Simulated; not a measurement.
# SrAs2Mn2, r2SCAN: a self-consistent calculation at fixed positions

Program: an electronic-structure code (development build), plane waves with its own PAW datasets. The cell is a known structure type with other elements put in, then strained and with its atoms displaced. It was generated, and needn't be a real material.

## Input

Lengths are in Å, energies in eV and positions fractional. Keys for the starting density, mixing and convergence are left out.

```yaml
crystal:
  lattice:
    - [-0.012375, 4.151219, -0.007407]
    - [4.102171, -0.012375, -0.021162]
    - [2.079131, 2.081405, -6.693483]
  atoms:
    - { symbol: Sr, position: [0.992109, 0.978501, 0.988802] }
    - { symbol: As, position: [0.35384, 0.367755, 0.273197] }
    - { symbol: As, position: [0.662249, 0.666496, 0.699278] }
    - { symbol: Mn, position: [0.744422, 0.220865, 0.49712] }
    - { symbol: Mn, position: [0.231894, 0.749125, 0.490201] }
kpoints:
  mp_grid: { grid: [5, 5, 3], shift: [0.5, 0.0, 0.0] }
magnetization:
  spin_polarized: false
scf:
  occupations: { method: fermi_dirac }
  lower_state_search: "off"
hamiltonian:
  pseudopotentials: { kind: paw }
  xc: r2scan
basis:
  ecutwfc: 500
```

## Result

- Free energy: -21092.7031 eV per cell, -4218.5406 eV per atom (its zero depends on the PAW datasets)
- Energy extrapolated to zero smearing: -21092.5794 eV per cell
- Valence electrons: 70
- k-points at the start of the run: 38
- Spin: not polarised

Electrons near each atom are the smooth valence density's integral over a sphere (radii in Å: Sr 1.40, As 1.40, Mn 1.40). The spheres may overlap, only waves up to 11 Å⁻¹ are summed, and the values aren't ionic charges.

| Atom | Electrons |
|---|---|
| Sr 1 | 7.92 |
| As 2 | 14.17 |
| As 3 | 14.29 |
| Mn 4 | 14.47 |
| Mn 5 | 14.44 |

Long-wave Fourier components of the smooth valence density, as its integral over the cell times exp(-iG·r), in electrons:

| h k l | d, Å | Re | Im |
|---|---|---|---|
| 0 0 1 | 6.679 | -25.8 | -1.08 |
| 1 0 1 | 3.968 | -11.3 | -0.01 |
| 1 0 0 | 3.960 | -6.38 | 1.05 |
| 0 1 1 | 3.933 | -11.0 | 1.34 |
| 0 1 0 | 3.910 | -5.75 | 2.51 |
| 0 0 2 | 3.340 | 8.00 | -0.87 |
| 1 0 2 | 3.042 | 23.9 | 3.32 |
| 0 1 2 | 3.033 | 23.4 | 2.61 |
| 1 0 -1 | 3.031 | 22.9 | -2.70 |
| 0 1 -1 | 3.002 | 20.4 | -3.41 |
| 1 -1 0 | 2.927 | 4.01 | 1.17 |
| 1 1 1 | 2.909 | 4.00 | -4.55 |
| 1 -1 -1 | 2.685 | 18.4 | -1.64 |
| 1 1 2 | 2.677 | 20.2 | 6.01 |

This state isn't known to be the ground state.
